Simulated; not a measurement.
# HoMo6Tl8, PBE: a self-consistent calculation at fixed positions

Program: an electronic-structure code (development build), plane waves with its own PAW datasets. The cell is a known structure type with other elements put in, then strained and with its atoms displaced. It was generated, and needn't be a real material.

## Input

Lengths are in Å, energies in eV and positions fractional. Keys for the starting density, mixing and convergence are left out.

```yaml
crystal:
  lattice:
    - [4.920315, 2.841047, 3.894374]
    - [-4.890036, 2.731062, 3.934384]
    - [-0.080111, -5.83411, 4.096549]
  atoms:
    - { symbol: Ho, position: [0.002754, 0.00193, 0.005704] }
    - { symbol: Mo, position: [0.419561, 0.216241, 0.561695] }
    - { symbol: Mo, position: [0.5634, 0.414156, 0.214742] }
    - { symbol: Mo, position: [0.22577, 0.549792, 0.427739] }
    - { symbol: Mo, position: [0.584812, 0.770971, 0.433422] }
    - { symbol: Mo, position: [0.428272, 0.590053, 0.78039] }
    - { symbol: Mo, position: [0.771274, 0.443559, 0.588325] }
    - { symbol: Tl, position: [0.124541, 0.375869, 0.750821] }
    - { symbol: Tl, position: [0.750532, 0.122487, 0.365713] }
    - { symbol: Tl, position: [0.383665, 0.759289, 0.11342] }
    - { symbol: Tl, position: [0.881241, 0.634148, 0.260274] }
    - { symbol: Tl, position: [0.23853, 0.877255, 0.629372] }
    - { symbol: Tl, position: [0.632665, 0.255933, 0.872906] }
    - { symbol: Tl, position: [0.229813, 0.240479, 0.236582] }
    - { symbol: Tl, position: [0.763931, 0.764438, 0.758136] }
kpoints:
  mp_grid: { grid: [3, 3, 3], shift: [0.0, 0.0, 0.5] }
magnetization:
  spin_polarized: false
scf:
  occupations: { method: fermi_dirac }
  lower_state_search: "off"
hamiltonian:
  pseudopotentials: { kind: paw }
  xc: pbe
basis:
  ecutwfc: 420
```

## Result

- Free energy: -132588.9821 eV per cell, -8839.2655 eV per atom (its zero depends on the PAW datasets)
- Energy extrapolated to zero smearing: -132588.3985 eV per cell
- Valence electrons: 209
- k-points at the start of the run: 14
- Spin: not polarised

Electrons near each atom are the smooth valence density's integral over a sphere (radii in Å: Ho 1.40, Mo 1.40, Tl 1.40). The spheres may overlap, only waves up to 11 Å⁻¹ are summed, and the values aren't ionic charges.

| Atom | Electrons |
|---|---|
| Ho 1 | 19.02 |
| Mo 2 | 12.80 |
| Mo 3 | 12.81 |
| Mo 4 | 12.83 |
| Mo 5 | 12.84 |
| Mo 6 | 12.89 |
| Mo 7 | 12.87 |
| Tl 8 | 11.64 |
| Tl 9 | 11.58 |
| Tl 10 | 11.55 |
| Tl 11 | 11.61 |
| Tl 12 | 11.59 |
| Tl 13 | 11.61 |
| Tl 14 | 11.67 |
| Tl 15 | 11.66 |

Long-wave Fourier components of the smooth valence density, as its integral over the cell times exp(-iG·r), in electrons:

| h k l | d, Å | Re | Im |
|---|---|---|---|
| 0 0 1 | 7.127 | -18.6 | 0.67 |
| 1 0 0 | 6.885 | -18.0 | 0.01 |
| 0 1 0 | 6.843 | -18.7 | 0.19 |
| 1 0 -1 | 5.003 | 15.4 | -0.16 |
| 0 1 1 | 4.964 | 18.0 | -2.67 |
| 0 1 -1 | 4.908 | 20.5 | 1.50 |
| 1 -1 0 | 4.904 | 19.5 | 0.43 |
| 1 0 1 | 4.902 | 18.6 | -0.70 |
| 1 1 0 | 4.804 | 18.0 | -0.43 |
| 1 -1 -1 | 4.084 | 19.2 | 3.55 |
| 1 -1 1 | 3.998 | 20.6 | -1.14 |
| 1 1 -1 | 3.995 | 23.9 | -3.62 |
| 1 1 1 | 3.972 | 31.3 | -0.93 |
| 0 0 2 | 3.564 | -12.1 | -1.54 |

This state isn't known to be the ground state.
